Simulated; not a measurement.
# Si4Hf4Pt4, r2SCAN: a self-consistent calculation at fixed positions

Program: an electronic-structure code (development build), plane waves with its own PAW datasets. The cell is strained, with displaced atoms. It was generated, and needn't be a real material.

## Input

Lengths are in Å, energies in eV and positions fractional. Keys for the starting density, mixing and convergence are left out.

```yaml
crystal:
  lattice:
    - [6.560618, 0.044809, 0.006172]
    - [0.026568, 4.056268, 0.003659]
    - [0.007074, 0.007073, 7.535751]
  atoms:
    - { symbol: Si, position: [0.78865, 0.271219, 0.637001] }
    - { symbol: Si, position: [0.742613, 0.772271, 0.108468] }
    - { symbol: Si, position: [0.274744, 0.305518, 0.869641] }
    - { symbol: Si, position: [0.246393, 0.772913, 0.350732] }
    - { symbol: Hf, position: [0.049596, 0.226158, 0.164928] }
    - { symbol: Hf, position: [0.453727, 0.746295, 0.697375] }
    - { symbol: Hf, position: [0.541262, 0.280725, 0.32524] }
    - { symbol: Hf, position: [0.929622, 0.711929, 0.83152] }
    - { symbol: Pt, position: [0.167703, 0.221535, 0.555262] }
    - { symbol: Pt, position: [0.370656, 0.744957, 0.048763] }
    - { symbol: Pt, position: [0.638816, 0.25738, 0.947318] }
    - { symbol: Pt, position: [0.869586, 0.755455, 0.435023] }
kpoints:
  mp_grid: { grid: [3, 5, 3], shift: [0.0, 0.0, 0.5] }
magnetization:
  spin_polarized: false
scf:
  occupations: { method: fermi_dirac }
  lower_state_search: "off"
hamiltonian:
  pseudopotentials: { kind: paw }
  xc: r2scan
basis:
  ecutwfc: 500
```

## Result

- Free energy: -115646.5483 eV per cell, -9637.2124 eV per atom (its zero depends on the PAW datasets)
- Energy extrapolated to zero smearing: -115646.4927 eV per cell
- Valence electrons: 192
- k-points at the start of the run: 23
- Spin: not polarised

Electrons near each atom are the smooth valence density's integral over a sphere (radii in Å: Si 1.40, Hf 1.40, Pt 1.40). The spheres may overlap, only waves up to 11 Å⁻¹ are summed, and the values aren't ionic charges.

| Atom | Electrons |
|---|---|
| Si 1 | 3.74 |
| Si 2 | 3.98 |
| Si 3 | 4.02 |
| Si 4 | 3.83 |
| Hf 5 | 23.95 |
| Hf 6 | 24.00 |
| Hf 7 | 23.87 |
| Hf 8 | 24.15 |
| Pt 9 | 17.19 |
| Pt 10 | 17.40 |
| Pt 11 | 17.40 |
| Pt 12 | 17.12 |

Long-wave Fourier components of the smooth valence density, as the integral over the cell of the density times exp(-iG·r), in electrons:

| h k l | d, Å | Re | Im |
|---|---|---|---|
| 0 0 1 | 7.536 | 6.65 | 1.25 |
| 1 0 0 | 6.560 | -3.84 | 0.50 |
| 1 0 1 | 4.952 | -0.40 | 0.44 |
| 1 0 -1 | 4.943 | 3.11 | 6.48 |
| 0 1 0 | 4.056 | -4.84 | 0.38 |
| 0 0 2 | 3.768 | -7.76 | 5.12 |
| 0 1 1 | 3.574 | -48.5 | -1.70 |
| 0 1 -1 | 3.569 | 43.3 | 6.41 |
| 1 1 0 | 3.471 | 0.00 | -4.70 |
| 1 -1 0 | 3.429 | 9.16 | -5.34 |
| 2 0 0 | 3.280 | 43.0 | 7.28 |
| 1 0 2 | 3.270 | -31.9 | -4.25 |
| 1 0 -2 | 3.265 | 41.1 | 1.79 |
| 1 1 1 | 3.155 | 20.8 | -12.9 |

This state isn't known to be the ground state.
